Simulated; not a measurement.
# Cr8S16Cd4, a composed functional: a self-consistent calculation at fixed positions

Program: an electronic-structure code (development build), plane waves with its own PAW datasets. The cell is a slab in vacuum. It was generated, and needn't be a real material.

## Input

Lengths are in Å, energies in eV and positions fractional. Keys for the starting density, mixing and convergence are left out.

```yaml
crystal:
  lattice:
    - [7.338738, 0.0, 0.0]
    - [3.519111, 6.36745, 0.0]
    - [0.0, 0.0, 22.067139]
  atoms:
    - { symbol: Cr, position: [0.655028, 0.689645, 0.019144] }
    - { symbol: Cr, position: [0.971518, 0.001519, 0.296479] }
    - { symbol: Cr, position: [0.643988, 0.146937, 0.024286] }
    - { symbol: Cr, position: [0.985274, 0.507033, 0.295737] }
    - { symbol: Cr, position: [0.131774, 0.665192, 0.030207] }
    - { symbol: Cr, position: [0.456893, 0.979988, 0.304009] }
    - { symbol: Cr, position: [0.831018, 0.803663, 0.175437] }
    - { symbol: Cr, position: [0.190156, 0.134095, 0.44022] }
    - { symbol: S, position: [0.646806, 0.711756, 0.226011] }
    - { symbol: S, position: [0.976006, 0.004054, 0.501108] }
    - { symbol: S, position: [0.000578, 0.495385, 0.091369] }
    - { symbol: S, position: [0.289491, 0.865359, 0.376015] }
    - { symbol: S, position: [0.110198, 0.679648, 0.236505] }
    - { symbol: S, position: [0.443329, 0.017411, 0.517778] }
    - { symbol: S, position: [0.168431, 0.19649, 0.240474] }
    - { symbol: S, position: [0.482177, 0.512625, 0.512286] }
    - { symbol: S, position: [0.66924, 0.100323, 0.243233] }
    - { symbol: S, position: [0.978956, 0.443949, 0.504376] }
    - { symbol: S, position: [0.940434, 0.98441, 0.085607] }
    - { symbol: S, position: [0.242934, 0.334421, 0.372263] }
    - { symbol: S, position: [0.534003, 0.45076, 0.083787] }
    - { symbol: S, position: [0.794912, 0.861056, 0.358293] }
    - { symbol: S, position: [0.515826, 0.983765, 0.090801] }
    - { symbol: S, position: [0.869485, 0.317386, 0.36248] }
    - { symbol: Cd, position: [0.165597, 0.163554, 0.120725] }
    - { symbol: Cd, position: [0.505679, 0.425501, 0.407064] }
    - { symbol: Cd, position: [0.492726, 0.510789, 0.196075] }
    - { symbol: Cd, position: [0.751052, 0.898329, 0.464408] }
kpoints:
  mp_grid: { grid: [3, 3, 1], shift: [0.0, 0.5, 0.0] }
magnetization:
  spin_polarized: false
scf:
  occupations: { method: fermi_dirac }
  lower_state_search: "off"
hamiltonian:
  pseudopotentials: { kind: paw }
  xc: { exchange: { rpbe: 0.76, b88: 0.24 }, correlation: pbe }
basis:
  ecutwfc: 420
```

## Result

- Free energy: -74603.3504 eV per cell, -2664.4054 eV per atom (its zero depends on the PAW datasets)
- Energy extrapolated to zero smearing: -74602.4620 eV per cell
- Valence electrons: 288
- k-points at the start of the run: 5
- Spin: not polarised

Electrons near each atom are the smooth valence density's integral over a sphere (radii in Å: Cr 1.40, S 1.32, Cd 1.40). The spheres may overlap, only waves up to 11 Å⁻¹ are summed, and the values aren't ionic charges.

| Atom | Electrons |
|---|---|
| Cr 1 | 12.77 |
| Cr 2 | 13.20 |
| Cr 3 | 13.14 |
| Cr 4 | 13.36 |
| Cr 5 | 12.94 |
| Cr 6 | 13.22 |
| Cr 7 | 13.54 |
| Cr 8 | 13.45 |
| S 9 | 5.59 |
| S 10 | 5.16 |
| S 11 | 5.46 |
| S 12 | 5.35 |
| S 13 | 5.50 |
| S 14 | 5.20 |
| S 15 | 5.35 |
| S 16 | 4.97 |
| S 17 | 5.37 |
| S 18 | 4.95 |
| S 19 | 5.33 |
| S 20 | 5.42 |
| S 21 | 5.27 |
| S 22 | 5.38 |
| S 23 | 5.40 |
| S 24 | 5.29 |
| Cd 25 | 18.98 |
| Cd 26 | 18.78 |
| Cd 27 | 18.78 |
| Cd 28 | 19.02 |

Long-wave Fourier components of the smooth valence density, as its integral over the cell times exp(-iG·r), in electrons:

| h k l | d, Å | Re | Im |
|---|---|---|---|
| 0 0 1 | 22.067 | -10.5 | -163 |
| 0 0 2 | 11.034 | 26.4 | -0.40 |
| 0 0 3 | 7.356 | -2.89 | -47.0 |
| 1 0 0 | 6.423 | -4.77 | 14.6 |
| 0 1 0 | 6.367 | 16.1 | 3.17 |
| 1 1 0 | 6.293 | -17.7 | 14.2 |
| 1 0 1 | 6.167 | 3.47 | -0.19 |
| 1 0 -1 | 6.167 | -0.09 | 5.95 |
| 0 1 1 | 6.118 | -14.8 | 8.64 |
| 0 1 -1 | 6.118 | -14.5 | 19.7 |
| 1 1 1 | 6.052 | 3.73 | 13.1 |
| 1 1 -1 | 6.052 | -0.95 | -5.51 |
| 1 0 2 | 5.551 | -12.5 | 6.59 |
| 1 0 -2 | 5.551 | -10.7 | 14.0 |

This state isn't known to be the ground state.
